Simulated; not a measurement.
# Tl4S8In4, a composed functional: a self-consistent calculation at fixed positions

Program: an electronic-structure code (development build), plane waves with its own PAW datasets. The cell is a slab in vacuum. It was generated, and needn't be a real material.

## Input

Lengths are in Å, energies in eV and positions fractional. Keys for the starting density, mixing and convergence are left out.

```yaml
crystal:
  lattice:
    - [3.863003, 0.0, 0.0]
    - [0.065966, -15.126213, 0.0]
    - [0.0, 0.0, 17.643152]
  atoms:
    - { symbol: Tl, position: [0.905061, 0.508596, 0.16584] }
    - { symbol: Tl, position: [0.409315, 0.506841, 0.349136] }
    - { symbol: S, position: [0.940295, 0.339676, 0.024997] }
    - { symbol: S, position: [0.439377, 0.329649, 0.213468] }
    - { symbol: S, position: [0.886291, 0.656755, 0.025928] }
    - { symbol: S, position: [0.388201, 0.667077, 0.218653] }
    - { symbol: S, position: [0.873952, 0.169726, 0.157915] }
    - { symbol: S, position: [0.403004, 0.174342, 0.340436] }
    - { symbol: S, position: [0.893586, 0.830636, 0.154299] }
    - { symbol: S, position: [0.372221, 0.824883, 0.340109] }
    - { symbol: Tl, position: [0.853649, 0.997548, 0.035884] }
    - { symbol: Tl, position: [0.425714, 0.002445, 0.222122] }
    - { symbol: In, position: [0.409902, 0.246288, 0.095759] }
    - { symbol: In, position: [0.916377, 0.268417, 0.277024] }
    - { symbol: In, position: [0.389711, 0.749064, 0.097647] }
    - { symbol: In, position: [0.901848, 0.760792, 0.271626] }
kpoints:
  mp_grid: { grid: [5, 2, 1], shift: [0.5, 0.5, 0.0] }
magnetization:
  spin_polarized: false
scf:
  occupations: { method: fermi_dirac }
  lower_state_search: "off"
hamiltonian:
  pseudopotentials: { kind: paw }
  xc: { exchange: r2scan, correlation: pbesol }
basis:
  ecutwfc: 500
```

## Result

- Free energy: -75646.8372 eV per cell, -4727.9273 eV per atom (its zero depends on the PAW datasets)
- Energy extrapolated to zero smearing: -75646.7211 eV per cell
- Valence electrons: 152
- k-points at the start of the run: 5
- Spin: not polarised

Electrons near each atom are the smooth valence density's integral over a sphere (radii in Å: Tl 1.40, S 1.32, In 1.40). The spheres may overlap, only waves up to 11 Å⁻¹ are summed, and the values aren't ionic charges.

| Atom | Electrons |
|---|---|
| Tl 1 | 11.12 |
| Tl 2 | 11.10 |
| S 3 | 5.12 |
| S 4 | 5.55 |
| S 5 | 5.13 |
| S 6 | 5.46 |
| S 7 | 5.45 |
| S 8 | 5.18 |
| S 9 | 5.54 |
| S 10 | 5.32 |
| Tl 11 | 11.11 |
| Tl 12 | 11.11 |
| In 13 | 11.46 |
| In 14 | 11.49 |
| In 15 | 11.43 |
| In 16 | 11.62 |

Long-wave Fourier components of the smooth valence density, as the integral over the cell of the density times exp(-iG·r), in electrons:

| h k l | d, Å | Re | Im |
|---|---|---|---|
| 0 0 1 | 17.643 | 44.9 | -109 |
| 0 1 0 | 15.126 | -1.46 | 1.15 |
| 0 1 1 | 11.483 | 8.86 | 3.78 |
| 0 1 -1 | 11.483 | 6.77 | -3.09 |
| 0 0 2 | 8.822 | -32.9 | -31.7 |
| 0 1 2 | 7.620 | 5.29 | -7.23 |
| 0 1 -2 | 7.620 | 3.86 | 5.86 |
| 0 2 0 | 7.563 | -22.5 | 1.04 |
| 0 2 1 | 6.951 | -7.08 | 17.8 |
| 0 2 -1 | 6.951 | -9.75 | -19.5 |
| 0 0 3 | 5.881 | 9.60 | -2.19 |
| 0 2 2 | 5.742 | 7.15 | 7.01 |
| 0 2 -2 | 5.742 | 10.5 | -11.4 |
| 0 1 3 | 5.481 | 0.65 | 1.09 |

This state isn't known to be the ground state.
